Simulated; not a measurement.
# ScTi11O24, r2SCAN: a self-consistent calculation at fixed positions

Program: an electronic-structure code (development build), plane waves with its own PAW datasets. The cell is a crystal's, with a point defect. It was generated, and needn't be a real material.

## Input

Lengths are in Å, energies in eV and positions fractional. Keys for the starting density, mixing and convergence are left out.

```yaml
crystal:
  lattice:
    - [4.55330094, 4.55330094, 0.0]
    - [-4.55330094, 4.55330094, 0.0]
    - [0.0, 0.0, 8.81063733]
  atoms:
    - { symbol: Sc, position: [0.0, 0.0, 0.0] }
    - { symbol: Ti, position: [0.0, 0.0, 0.333333333] }
    - { symbol: Ti, position: [0.0, 0.0, 0.666666667] }
    - { symbol: Ti, position: [0.5, 0.5, 0.0] }
    - { symbol: Ti, position: [0.5, 0.5, 0.333333333] }
    - { symbol: Ti, position: [0.5, 0.5, 0.666666667] }
    - { symbol: Ti, position: [0.5, 0.0, 0.166666667] }
    - { symbol: Ti, position: [0.5, 0.0, 0.5] }
    - { symbol: Ti, position: [0.5, 0.0, 0.833333333] }
    - { symbol: Ti, position: [0.0, 0.5, 0.166666667] }
    - { symbol: Ti, position: [0.0, 0.5, 0.5] }
    - { symbol: Ti, position: [0.0, 0.5, 0.833333333] }
    - { symbol: O, position: [0.313996805, 0.0, 0.0], spin: 0.1667 }
    - { symbol: O, position: [0.304, 0.0, 0.333333333] }
    - { symbol: O, position: [0.304, 0.0, 0.666666667] }
    - { symbol: O, position: [0.804, 0.5, 0.0] }
    - { symbol: O, position: [0.804, 0.5, 0.333333333] }
    - { symbol: O, position: [0.804, 0.5, 0.666666667] }
    - { symbol: O, position: [0.686003195, 0.0, 0.0], spin: 0.1667 }
    - { symbol: O, position: [0.696, 0.0, 0.333333333] }
    - { symbol: O, position: [0.696, 0.0, 0.666666667] }
    - { symbol: O, position: [0.196, 0.5, 0.0] }
    - { symbol: O, position: [0.196, 0.5, 0.333333333] }
    - { symbol: O, position: [0.196, 0.5, 0.666666667] }
    - { symbol: O, position: [0.5, 0.696, 0.166666667] }
    - { symbol: O, position: [0.5, 0.696, 0.5] }
    - { symbol: O, position: [0.5, 0.696, 0.833333333] }
    - { symbol: O, position: [0.0, 0.202516091, 0.17220756], spin: 0.1667 }
    - { symbol: O, position: [0.0, 0.196, 0.5] }
    - { symbol: O, position: [0.0, 0.202516091, 0.82779244], spin: 0.1667 }
    - { symbol: O, position: [0.5, 0.304, 0.166666667] }
    - { symbol: O, position: [0.5, 0.304, 0.5] }
    - { symbol: O, position: [0.5, 0.304, 0.833333333] }
    - { symbol: O, position: [0.0, 0.797483909, 0.17220756], spin: 0.1667 }
    - { symbol: O, position: [0.0, 0.804, 0.5] }
    - { symbol: O, position: [0.0, 0.797483909, 0.82779244], spin: 0.1667 }
kpoints:
  mp_grid: { grid: [3, 3, 2], shift: [0.5, 0.5, 0.0] }
magnetization:
  spin_polarized: true
scf:
  occupations: { method: gaussian, width: 0.0201 }
hamiltonian:
  pseudopotentials: { kind: paw }
  xc: r2scan
basis:
  ecutwfc: 500
```

## Result

- Free energy: -43389.6534 eV per cell, -1205.2681 eV per atom (its zero depends on the PAW datasets)
- Energy extrapolated to zero smearing: -43389.6527 eV per cell
- Valence electrons: 287
- k-points at the start of the run: 8
- Spin: collinear

Electrons near each atom are the smooth valence density's integral over a sphere (radii in Å: Sc 1.40, Ti 1.40, O 0.95). The spheres may overlap, only waves up to 11 Å⁻¹ are summed, and the values aren't ionic charges. The spin moments are the program's own, from other spheres that don't overlap.

| Atom | Electrons | Spin moment, μB |
|---|---|---|
| Sc 1 | 10.58 | 0.00 |
| Ti 2 | 12.06 | -0.01 |
| Ti 3 | 12.06 | -0.01 |
| Ti 4 | 12.02 | 0.00 |
| Ti 5 | 12.03 | -0.01 |
| Ti 6 | 12.03 | -0.01 |
| Ti 7 | 12.17 | 0.00 |
| Ti 8 | 12.03 | -0.01 |
| Ti 9 | 12.17 | 0.00 |
| Ti 10 | 12.16 | 0.00 |
| Ti 11 | 12.02 | -0.01 |
| Ti 12 | 12.16 | 0.00 |
| O 13 | 5.84 | 0.01 |
| O 14 | 5.82 | 0.02 |
| O 15 | 5.82 | 0.02 |
| O 16 | 5.81 | 0.01 |
| O 17 | 5.81 | 0.02 |
| O 18 | 5.81 | 0.02 |
| O 19 | 5.84 | 0.01 |
| O 20 | 5.82 | 0.02 |
| O 21 | 5.82 | 0.02 |
| O 22 | 5.81 | 0.01 |
| O 23 | 5.81 | 0.02 |
| O 24 | 5.81 | 0.02 |
| O 25 | 5.81 | 0.01 |
| O 26 | 5.82 | 0.02 |
| O 27 | 5.81 | 0.01 |
| O 28 | 5.82 | 0.01 |
| O 29 | 5.82 | 0.02 |
| O 30 | 5.82 | 0.01 |
| O 31 | 5.81 | 0.01 |
| O 32 | 5.82 | 0.02 |
| O 33 | 5.81 | 0.01 |
| O 34 | 5.82 | 0.01 |
| O 35 | 5.82 | 0.02 |
| O 36 | 5.82 | 0.01 |

Long-wave Fourier components of the smooth valence density, as its integral over the cell times exp(-iG·r), in electrons:

| h k l | d, Å | Re | Im |
|---|---|---|---|
| 0 0 1 | 8.811 | -1.65 | 0.00 |
| 0 1 0 | 6.439 | -1.76 | 0.00 |
| 1 0 0 | 6.439 | -1.52 | 0.00 |
| 0 1 1 | 5.199 | -1.50 | 0.00 |
| 0 1 -1 | 5.199 | -1.50 | 0.00 |
| 1 0 1 | 5.199 | -2.24 | 0.00 |
| 1 0 -1 | 5.199 | -2.24 | 0.00 |
| 1 1 0 | 4.553 | -2.37 | 0.00 |
| 1 -1 0 | 4.553 | -2.37 | 0.00 |
| 0 0 2 | 4.405 | -2.19 | 0.00 |
| 1 1 1 | 4.045 | -2.09 | 0.00 |
| 1 1 -1 | 4.045 | -2.09 | 0.00 |
| 1 -1 1 | 4.045 | -2.09 | 0.00 |
| 1 -1 -1 | 4.045 | -2.09 | 0.00 |

This state isn't known to be the ground state.
